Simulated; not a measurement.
# C4N8Hg4, a composed functional: a self-consistent calculation at fixed positions

Program: an electronic-structure code (development build), plane waves with its own PAW datasets. The cell matches entry 4344236 of the Crystallography Open Database, at 1.009 times its volume per atom.

## Input

Lengths are in Å, energies in eV and positions fractional. Keys for the starting density, mixing and convergence are left out.

```yaml
crystal:
  lattice:
    - [6.872862, 0.0, 0.0]
    - [0.0, 7.000848, 0.0]
    - [-2.19471, 0.0, 5.117669]
  atoms:
    - { symbol: C, position: [0.2313, 0.1197, 0.4342] }
    - { symbol: C, position: [0.2687, 0.6197, 0.5658] }
    - { symbol: C, position: [0.7687, 0.8803, 0.5658] }
    - { symbol: C, position: [0.7313, 0.3803, 0.4342] }
    - { symbol: "N", position: [0.218, 0.1267, 0.1846] }
    - { symbol: "N", position: [0.282, 0.6267, 0.8154] }
    - { symbol: "N", position: [0.782, 0.8733, 0.8154] }
    - { symbol: "N", position: [0.718, 0.3733, 0.1846] }
    - { symbol: "N", position: [0.2996, 0.122, 0.6536] }
    - { symbol: "N", position: [0.2004, 0.622, 0.3464] }
    - { symbol: "N", position: [0.7004, 0.878, 0.3464] }
    - { symbol: "N", position: [0.7996, 0.378, 0.6536] }
    - { symbol: Hg, position: [0.7578, 0.1338, 0.9949] }
    - { symbol: Hg, position: [0.7422, 0.6338, 0.0051] }
    - { symbol: Hg, position: [0.2422, 0.8662, 0.0051] }
    - { symbol: Hg, position: [0.2578, 0.3662, 0.9949] }
kpoints:
  mp_grid: { grid: [3, 3, 4], shift: [0.5, 0.0, 0.5] }
magnetization:
  spin_polarized: false
scf:
  occupations: { method: fermi_dirac, width: 0.0112 }
  lower_state_search: "off"
hamiltonian:
  pseudopotentials: { kind: paw }
  xc: { exchange: b88, correlation: lyp }
basis:
  ecutwfc: 420
```

## Result

- Free energy: -59443.7745 eV per cell, -3715.2359 eV per atom (its zero depends on the PAW datasets)
- Energy extrapolated to zero smearing: -59443.7745 eV per cell
- Valence electrons: 136
- k-points at the start of the run: 12
- Spin: not polarised

Electrons near each atom are the smooth valence density's integral over a sphere (radii in Å: C 1.06, N 1.02, Hg 1.40). The spheres may overlap, only waves up to 11 Å⁻¹ are summed, and the values aren't ionic charges.

| Atom | Electrons |
|---|---|
| C 1 | 5.25 |
| C 2 | 5.25 |
| C 3 | 5.25 |
| C 4 | 5.25 |
| N 5 | 5.18 |
| N 6 | 5.18 |
| N 7 | 5.18 |
| N 8 | 5.18 |
| N 9 | 5.45 |
| N 10 | 5.45 |
| N 11 | 5.45 |
| N 12 | 5.45 |
| Hg 13 | 18.63 |
| Hg 14 | 18.63 |
| Hg 15 | 18.63 |
| Hg 16 | 18.63 |

Long-wave Fourier components of the smooth valence density, as its integral over the cell times exp(-iG·r), in electrons:

| h k l | d, Å | Re | Im |
|---|---|---|---|
| 0 0 1 | 5.118 | 52.1 | 0.00 |
| 1 1 0 | 4.690 | 1.67 | 0.00 |
| 1 -1 0 | 4.690 | 1.67 | 0.00 |
| 0 1 1 | 4.131 | -2.89 | 0.00 |
| 0 1 -1 | 4.131 | 2.89 | 0.00 |
| 1 1 -1 | 4.108 | 9.62 | 0.00 |
| 1 -1 -1 | 4.108 | 9.62 | 0.00 |
| 0 2 0 | 3.500 | -5.19 | 0.00 |
| 2 0 -1 | 3.340 | -30.3 | 0.00 |
| 2 0 0 | 3.158 | -84.9 | 0.00 |
| 1 2 0 | 3.062 | 14.6 | 0.00 |
| 1 -2 0 | 3.062 | -14.6 | 0.00 |
| 1 1 1 | 3.042 | -0.69 | 0.00 |
| 1 -1 1 | 3.042 | -0.69 | 0.00 |

This state isn't known to be the ground state.
